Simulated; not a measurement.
# MnGa6Gd2, PBE: a self-consistent calculation at fixed positions

Program: an electronic-structure code (development build), plane waves with its own PAW datasets. The cell matches entry 1522449 of the Crystallography Open Database, at 1.038 times its volume per atom.

## Input

Lengths are in Å, energies in eV and positions fractional. Keys for the starting density, mixing and convergence are left out.

```yaml
crystal:
  lattice:
    - [0.0, 4.432702, 4.432702]
    - [4.432702, 0.0, 4.432702]
    - [4.432702, 4.432702, 0.0]
  atoms:
    - { symbol: Mn, position: [0.5, 0.5, 0.5] }
    - { symbol: Ga, position: [0.7812, 0.2188, 0.2188] }
    - { symbol: Ga, position: [0.2188, 0.7812, 0.2188] }
    - { symbol: Ga, position: [0.2188, 0.7812, 0.7812] }
    - { symbol: Ga, position: [0.7812, 0.2188, 0.7812] }
    - { symbol: Ga, position: [0.2188, 0.2188, 0.7812] }
    - { symbol: Ga, position: [0.7812, 0.7812, 0.2188] }
    - { symbol: Gd, position: [0.25, 0.25, 0.25] }
    - { symbol: Gd, position: [0.75, 0.75, 0.75] }
kpoints:
  mp_grid: { grid: [4, 4, 4], shift: [0.0, 0.0, 0.0] }
magnetization:
  spin_polarized: false
scf:
  occupations: { method: fermi_dirac }
  lower_state_search: "off"
hamiltonian:
  pseudopotentials: { kind: paw }
  xc: pbe
basis:
  ecutwfc: 420
```

## Result

- Free energy: -45251.7401 eV per cell, -5027.9711 eV per atom (its zero depends on the PAW datasets)
- Energy extrapolated to zero smearing: -45250.8521 eV per cell
- Valence electrons: 129
- k-points at the start of the run: 8
- Spin: not polarised

Electrons near each atom are the smooth valence density's integral over a sphere (radii in Å: Mn 1.40, Ga 1.40, Gd 1.40). The spheres may overlap, only waves up to 11 Å⁻¹ are summed, and the values aren't ionic charges.

| Atom | Electrons |
|---|---|
| Mn 1 | 14.60 |
| Ga 2 | 12.05 |
| Ga 3 | 12.05 |
| Ga 4 | 12.05 |
| Ga 5 | 12.05 |
| Ga 6 | 12.05 |
| Ga 7 | 12.05 |
| Gd 8 | 15.89 |
| Gd 9 | 15.89 |

Long-wave Fourier components of the smooth valence density, as its integral over the cell times exp(-iG·r), in electrons:

| h k l | d, Å | Re | Im |
|---|---|---|---|
| 0 1 1 | 4.433 | 8.52 | 0.00 |
| 1 0 1 | 4.433 | 8.52 | 0.00 |
| 1 1 0 | 4.433 | 8.52 | 0.00 |
| 0 1 -1 | 3.134 | 16.7 | 0.00 |
| 1 0 -1 | 3.134 | 16.7 | 0.00 |
| 1 1 2 | 3.134 | 16.7 | 0.00 |
| 1 -1 0 | 3.134 | 16.7 | 0.00 |
| 1 2 1 | 3.134 | 16.7 | 0.00 |
| 2 1 1 | 3.134 | 16.7 | 0.00 |
| 1 1 -1 | 2.673 | -12.4 | 0.00 |
| 1 2 0 | 2.673 | -12.4 | 0.00 |
| 2 1 0 | 2.673 | -12.4 | 0.00 |
| 2 2 1 | 2.673 | -12.4 | 0.00 |
| 0 1 2 | 2.673 | -12.4 | 0.00 |

This state isn't known to be the ground state.
